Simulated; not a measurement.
# RbAsP2S7, PBE: a self-consistent calculation at fixed positions

Program: an electronic-structure code (development build), plane waves with its own PAW datasets. The cell is a known structure type with other elements put in, at an estimated volume. It was generated, and needn't be a real material.

## Input

Lengths are in Å, energies in eV and positions fractional. Keys for the starting density, mixing and convergence are left out.

```yaml
crystal:
  lattice:
    - [4.362482, 4.849906, 0.0]
    - [4.362482, -4.849906, 0.0]
    - [0.903833, 0.0, -6.799287]
  atoms:
    - { symbol: Rb, position: [0.89716, 0.10284, 0.0] }
    - { symbol: As, position: [0.48837, 0.51163, 0.5] }
    - { symbol: P, position: [0.94007, 0.66113, 0.5753] }
    - { symbol: P, position: [0.33887, 0.05993, 0.4247] }
    - { symbol: S, position: [0.67587, 0.64289, 0.7663] }
    - { symbol: S, position: [0.35711, 0.32413, 0.2337] }
    - { symbol: S, position: [0.84387, 0.52393, 0.3352] }
    - { symbol: S, position: [0.47607, 0.15613, 0.6648] }
    - { symbol: S, position: [0.17438, 0.54942, 0.7166] }
    - { symbol: S, position: [0.45058, 0.82562, 0.2834] }
    - { symbol: S, position: [0.0073, 0.9927, 0.5] }
kpoints:
  mp_grid: { grid: [3, 3, 3], shift: [0.5, 0.5, 0.0] }
magnetization:
  spin_polarized: false
scf:
  occupations: { method: gaussian, width: 0.0815 }
  lower_state_search: "off"
hamiltonian:
  pseudopotentials: { kind: paw }
  xc: pbe
basis:
  ecutwfc: 420
```

## Result

- Free energy: -15953.4687 eV per cell, -1450.3153 eV per atom (its zero depends on the PAW datasets)
- Energy extrapolated to zero smearing: -15953.4687 eV per cell
- Valence electrons: 76
- k-points at the start of the run: 10
- Spin: not polarised

Electrons near each atom are the smooth valence density's integral over a sphere (radii in Å: Rb 1.40, As 1.40, P 1.39, S 1.32). The spheres may overlap, only waves up to 11 Å⁻¹ are summed, and the values aren't ionic charges.

| Atom | Electrons |
|---|---|
| Rb 1 | 7.43 |
| As 2 | 14.05 |
| P 3 | 5.43 |
| P 4 | 5.43 |
| S 5 | 5.43 |
| S 6 | 5.43 |
| S 7 | 5.42 |
| S 8 | 5.42 |
| S 9 | 5.44 |
| S 10 | 5.44 |
| S 11 | 5.43 |

Long-wave Fourier components of the smooth valence density, as its integral over the cell times exp(-iG·r), in electrons:

| h k l | d, Å | Re | Im |
|---|---|---|---|
| 0 0 1 | 6.799 | -24.7 | 0.00 |
| 0 1 0 | 6.455 | -11.1 | 0.71 |
| 1 0 0 | 6.455 | -11.1 | -0.71 |
| 0 1 1 | 4.930 | 10.1 | -9.03 |
| 1 0 1 | 4.930 | 10.1 | 9.03 |
| 1 -1 0 | 4.850 | 15.7 | -2.34 |
| 0 1 -1 | 4.467 | 15.3 | -2.62 |
| 1 0 -1 | 4.467 | 15.3 | 2.62 |
| 1 1 0 | 4.324 | 6.85 | 0.00 |
| 1 -1 1 | 3.948 | -9.28 | 10.6 |
| 1 -1 -1 | 3.948 | -9.28 | 10.6 |
| 1 1 1 | 3.888 | -9.95 | 0.00 |
| 1 1 -1 | 3.449 | 1.50 | 0.00 |
| 0 0 2 | 3.400 | 5.97 | 0.00 |

This state isn't known to be the ground state.
